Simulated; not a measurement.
# S4In2La4, r2SCAN: a self-consistent calculation at fixed positions

Program: an electronic-structure code (development build), plane waves with its own PAW datasets. The cell is a known structure type with other elements put in, at an estimated volume. It was generated, and needn't be a real material.

## Input

Lengths are in Å, energies in eV and positions fractional. Keys for the starting density, mixing and convergence are left out.

```yaml
crystal:
  lattice:
    - [7.998106, 0.0, 0.0]
    - [0.0, 7.998106, 0.0]
    - [0.0, 0.0, 3.956956]
  atoms:
    - { symbol: S, position: [0.3767, 0.8767, 0.0] }
    - { symbol: S, position: [0.1233, 0.3767, 0.0] }
    - { symbol: S, position: [0.6233, 0.1233, 0.0] }
    - { symbol: S, position: [0.8767, 0.6233, 0.0] }
    - { symbol: In, position: [0.0, 0.0, 0.0] }
    - { symbol: In, position: [0.5, 0.5, 0.0] }
    - { symbol: La, position: [0.1778, 0.6778, 0.5] }
    - { symbol: La, position: [0.3222, 0.1778, 0.5] }
    - { symbol: La, position: [0.8222, 0.3222, 0.5] }
    - { symbol: La, position: [0.6778, 0.8222, 0.5] }
kpoints:
  mp_grid: { grid: [3, 3, 5], shift: [0.0, 0.0, 0.5] }
magnetization:
  spin_polarized: false
scf:
  occupations: { method: cold, width: 0.0176 }
  lower_state_search: "off"
hamiltonian:
  pseudopotentials: { kind: paw }
  xc: r2scan
basis:
  ecutwfc: 500
```

## Result

- Free energy: -39920.5623 eV per cell, -3992.0562 eV per atom (its zero depends on the PAW datasets)
- Energy extrapolated to zero smearing: -39920.5621 eV per cell
- Valence electrons: 94
- k-points at the start of the run: 9
- Spin: not polarised

Electrons near each atom are the smooth valence density's integral over a sphere (radii in Å: S 1.32, In 1.40, La 1.40). The spheres may overlap, only waves up to 11 Å⁻¹ are summed, and the values aren't ionic charges.

| Atom | Electrons |
|---|---|
| S 1 | 5.37 |
| S 2 | 5.37 |
| S 3 | 5.37 |
| S 4 | 5.37 |
| In 5 | 11.45 |
| In 6 | 11.45 |
| La 7 | 8.17 |
| La 8 | 8.17 |
| La 9 | 8.17 |
| La 10 | 8.17 |

Long-wave Fourier components of the smooth valence density, as its integral over the cell times exp(-iG·r), in electrons:

| h k l | d, Å | Re | Im |
|---|---|---|---|
| 1 1 0 | 5.655 | 5.98 | 0.00 |
| 1 -1 0 | 5.655 | 5.98 | 0.00 |
| 0 2 0 | 3.999 | 4.53 | 0.00 |
| 2 0 0 | 3.999 | 4.53 | 0.00 |
| 0 0 1 | 3.957 | 10.6 | 0.00 |
| 1 2 0 | 3.577 | -5.04 | 0.00 |
| 1 -2 0 | 3.577 | 5.04 | 0.00 |
| 2 1 0 | 3.577 | 5.04 | 0.00 |
| 2 -1 0 | 3.577 | -5.04 | 0.00 |
| 1 1 1 | 3.242 | 13.3 | 0.00 |
| 1 1 -1 | 3.242 | 13.3 | 0.00 |
| 1 -1 1 | 3.242 | 13.3 | 0.00 |
| 1 -1 -1 | 3.242 | 13.3 | 0.00 |
| 2 2 0 | 2.828 | 20.0 | 0.00 |

This state isn't known to be the ground state.
